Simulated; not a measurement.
# W6B6Co2, a composed functional: a self-consistent calculation at fixed positions

Program: an electronic-structure code (development build), plane waves with its own PAW datasets. The cell is strained, with displaced atoms. It was generated, and needn't be a real material.

## Input

Lengths are in Å, energies in eV and positions fractional. Keys for the starting density, mixing and convergence are left out.

```yaml
crystal:
  lattice:
    - [3.158325, 0.007781, -0.045959]
    - [1.568836, -4.282408, 0.002654]
    - [0.155387, 0.065304, -10.835819]
  atoms:
    - { symbol: W, position: [0.225236, 0.592536, 0.890816] }
    - { symbol: W, position: [0.764775, 0.435165, 0.396326] }
    - { symbol: W, position: [0.786451, 0.417348, 0.104966] }
    - { symbol: W, position: [0.190402, 0.580033, 0.610161] }
    - { symbol: B, position: [0.900681, 0.181243, 0.88701] }
    - { symbol: B, position: [0.079104, 0.831706, 0.388784] }
    - { symbol: B, position: [0.072765, 0.816245, 0.110482] }
    - { symbol: B, position: [0.910122, 0.202822, 0.614771] }
    - { symbol: W, position: [0.512799, 0.990674, 0.752311] }
    - { symbol: W, position: [0.50085, 1.6e-05, 0.252615] }
    - { symbol: B, position: [0.798653, 0.404942, 0.757359] }
    - { symbol: B, position: [0.219193, 0.579355, 0.256054] }
    - { symbol: Co, position: [0.483842, 0.009048, 0.004086] }
    - { symbol: Co, position: [0.477299, 0.006987, 0.496794] }
kpoints:
  mp_grid: { grid: [6, 4, 2], shift: [0.5, 0.5, 0.0] }
magnetization:
  spin_polarized: false
scf:
  occupations: { method: fermi_dirac, width: 0.0878 }
  lower_state_search: "off"
hamiltonian:
  pseudopotentials: { kind: paw }
  xc:
    exchange: { pbe: { weight: 1.0, kappa: 0.692, mu: 0.1368 } }
    correlation: pbe
basis:
  ecutwfc: 420
```

## Result

- Free energy: -72672.4182 eV per cell, -5190.8870 eV per atom (its zero depends on the PAW datasets)
- Energy extrapolated to zero smearing: -72672.3441 eV per cell
- Valence electrons: 136
- k-points at the start of the run: 24
- Spin: not polarised

Electrons near each atom are the smooth valence density's integral over a sphere (radii in Å: W 1.40, B 1.15, Co 1.39). The spheres may overlap, only waves up to 11 Å⁻¹ are summed, and the values aren't ionic charges.

| Atom | Electrons |
|---|---|
| W 1 | 12.77 |
| W 2 | 12.76 |
| W 3 | 12.69 |
| W 4 | 12.74 |
| B 5 | 3.32 |
| B 6 | 3.32 |
| B 7 | 3.21 |
| B 8 | 3.29 |
| W 9 | 12.86 |
| W 10 | 12.85 |
| B 11 | 3.54 |
| B 12 | 3.38 |
| Co 13 | 17.55 |
| Co 14 | 17.52 |

Long-wave Fourier components of the smooth valence density, as its integral over the cell times exp(-iG·r), in electrons:

| h k l | d, Å | Re | Im |
|---|---|---|---|
| 0 0 1 | 10.832 | 0.01 | 0.02 |
| 0 0 2 | 5.416 | 15.1 | 0.86 |
| 0 1 0 | 4.286 | 13.9 | 0.18 |
| 0 1 -1 | 4.002 | 6.20 | 0.44 |
| 0 1 1 | 3.969 | -4.73 | -1.16 |
| 0 0 3 | 3.611 | 0.00 | -2.78 |
| 0 1 -2 | 3.381 | 8.12 | -2.33 |
| 0 1 2 | 3.342 | 5.43 | -1.39 |
| 1 0 0 | 2.967 | -28.0 | -1.83 |
| 1 1 0 | 2.958 | -26.1 | -1.62 |
| 1 0 1 | 2.885 | 11.6 | 1.88 |
| 1 1 1 | 2.871 | -10.8 | 0.89 |
| 1 0 -1 | 2.839 | -12.3 | -1.39 |
| 1 1 -1 | 2.837 | 13.5 | -0.04 |

This state isn't known to be the ground state.
